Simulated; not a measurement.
# Pa2O4, a composed functional: a self-consistent calculation at fixed positions

Program: an electronic-structure code (development build), plane waves with its own PAW datasets. The cell is strained, with displaced atoms. It was generated, and needn't be a real material.

## Input

Lengths are in Å, energies in eV and positions fractional. Keys for the starting density, mixing and convergence are left out.

```yaml
crystal:
  lattice:
    - [-2.768305, -0.124705, 2.824811]
    - [2.829935, -0.034693, 2.886441]
    - [0.090011, 5.568241, -0.159398]
  atoms:
    - { symbol: Pa, position: [0.015844, 0.00392, 0.998393] }
    - { symbol: Pa, position: [0.487661, 0.529365, 0.50906] }
    - { symbol: O, position: [0.99977, 0.533064, 0.246243] }
    - { symbol: O, position: [0.508146, 0.98476, 0.735711] }
    - { symbol: O, position: [0.999383, 0.523258, 0.739633] }
    - { symbol: O, position: [0.469487, 0.017264, 0.219471] }
kpoints:
  mp_grid: { grid: [3, 3, 2], shift: [0, 0, 0] }
magnetization:
  spin_polarized: false
scf:
  occupations: { method: fermi_dirac, width: 0.0726 }
hamiltonian:
  pseudopotentials: { kind: paw }
  xc:
    exchange: pbe
    correlation: pbe
    exx: { coeff: 0.428, omega: 0.264 }
basis:
  ecutwfc: 420
```

## Result

The hybrid ran on the mesh above. Its free energy and density were then corrected to a 5×5×3 mesh, by adding the change that a PBE run showed between the two meshes.

- Free energy: -29577.5566 eV per cell, -4929.5928 eV per atom (its zero depends on the PAW datasets)
- Valence electrons: 50
- k-points at the start of the run: 10
- Spin: not polarised

Electrons near each atom are the smooth valence density's integral over a sphere (radii in Å: Pa 1.40, O 0.95). The spheres may overlap, only waves up to 11 Å⁻¹ are summed, and the values aren't ionic charges.

| Atom | Electrons |
|---|---|
| Pa 1 | 9.57 |
| Pa 2 | 9.55 |
| O 3 | 5.76 |
| O 4 | 5.79 |
| O 5 | 5.78 |
| O 6 | 5.79 |

Long-wave Fourier components of the smooth valence density, as the integral over the cell of the density times exp(-iG·r), in electrons:

| h k l | d, Å | Re | Im |
|---|---|---|---|
| 0 0 1 | 5.559 | 0.35 | 0.68 |
| 0 1 0 | 4.041 | 0.17 | 2.89 |
| 1 0 0 | 3.949 | 0.10 | -1.92 |
| 1 0 -1 | 3.319 | 11.3 | 0.12 |
| 0 1 -1 | 3.295 | 12.1 | -1.07 |
| 0 1 1 | 3.244 | 10.4 | -1.50 |
| 1 0 1 | 3.128 | 8.11 | -0.73 |
| 1 1 0 | 2.852 | -9.09 | 0.00 |
| 1 -1 0 | 2.797 | -8.96 | -1.47 |
| 0 0 2 | 2.780 | -8.87 | -3.57 |
| 1 1 -1 | 2.598 | -0.39 | -0.28 |
| 1 -1 -1 | 2.533 | 1.90 | -1.40 |
| 1 1 1 | 2.481 | -0.12 | -0.01 |
| 1 -1 1 | 2.466 | -2.10 | -1.32 |

This state isn't known to be the ground state.
